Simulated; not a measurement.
# I6Cs2S, a composed functional: a self-consistent calculation at fixed positions

Program: an electronic-structure code (development build), plane waves with its own PAW datasets. The cell is a known structure type with other elements put in, then strained and with its atoms displaced. It was generated, and needn't be a real material.

## Input

Lengths are in Å, energies in eV and positions fractional. Keys for the starting density, mixing and convergence are left out.

```yaml
crystal:
  lattice:
    - [-0.004768, 5.747192, 5.751511]
    - [5.761118, -0.01072, 5.757463]
    - [5.750686, 5.742712, -0.000289]
  atoms:
    - { symbol: I, position: [0.741712, 0.257174, 0.248062] }
    - { symbol: I, position: [0.256521, 0.734528, 0.252048] }
    - { symbol: I, position: [0.272997, 0.749552, 0.740878] }
    - { symbol: I, position: [0.731631, 0.265416, 0.756763] }
    - { symbol: I, position: [0.237908, 0.261511, 0.755111] }
    - { symbol: I, position: [0.732377, 0.752836, 0.256395] }
    - { symbol: Cs, position: [0.246931, 0.241975, 0.265007] }
    - { symbol: Cs, position: [0.745844, 0.744865, 0.755638] }
    - { symbol: S, position: [0.996092, 0.996376, 0.005816] }
kpoints:
  mp_grid: { grid: [3, 3, 3], shift: [0.0, 0.5, 0.0] }
magnetization:
  spin_polarized: false
scf:
  occupations: { method: fermi_dirac }
  lower_state_search: "off"
hamiltonian:
  pseudopotentials: { kind: paw }
  xc:
    exchange: { pbe: { weight: 1.0, kappa: 0.762, mu: 0.2048 } }
    correlation: pbe
basis:
  ecutwfc: 420
```

## Result

- Free energy: -57206.7697 eV per cell, -6356.3077 eV per atom (its zero depends on the PAW datasets)
- Energy extrapolated to zero smearing: -57206.7415 eV per cell
- Valence electrons: 126
- k-points at the start of the run: 14
- Spin: not polarised

Electrons near each atom are the smooth valence density's integral over a sphere (radii in Å: I 1.40, Cs 1.40, S 1.32). The spheres may overlap, only waves up to 11 Å⁻¹ are summed, and the values aren't ionic charges.

| Atom | Electrons |
|---|---|
| I 1 | 15.00 |
| I 2 | 15.00 |
| I 3 | 15.00 |
| I 4 | 15.00 |
| I 5 | 15.00 |
| I 6 | 15.00 |
| Cs 7 | 6.68 |
| Cs 8 | 6.68 |
| S 9 | 4.83 |

Long-wave Fourier components of the smooth valence density, as its integral over the cell times exp(-iG·r), in electrons:

| h k l | d, Å | Re | Im |
|---|---|---|---|
| 0 1 0 | 6.655 | 0.64 | 0.15 |
| 1 0 0 | 6.646 | -0.91 | 0.12 |
| 0 0 1 | 6.639 | 4.21 | -0.16 |
| 1 1 1 | 6.638 | 6.66 | 0.00 |
| 0 1 1 | 5.758 | 20.5 | -3.30 |
| 1 1 0 | 5.755 | 20.7 | -2.86 |
| 1 0 1 | 5.750 | 20.7 | 1.53 |
| 1 -1 0 | 4.074 | -11.8 | 2.98 |
| 1 2 1 | 4.072 | -12.2 | 2.94 |
| 0 1 -1 | 4.070 | -12.1 | -0.64 |
| 1 0 -1 | 4.068 | -11.8 | 1.44 |
| 2 1 1 | 4.065 | -12.2 | -5.42 |
| 1 1 2 | 4.064 | -12.1 | -0.92 |
| 0 2 1 | 3.475 | -1.04 | 0.28 |

This state isn't known to be the ground state.
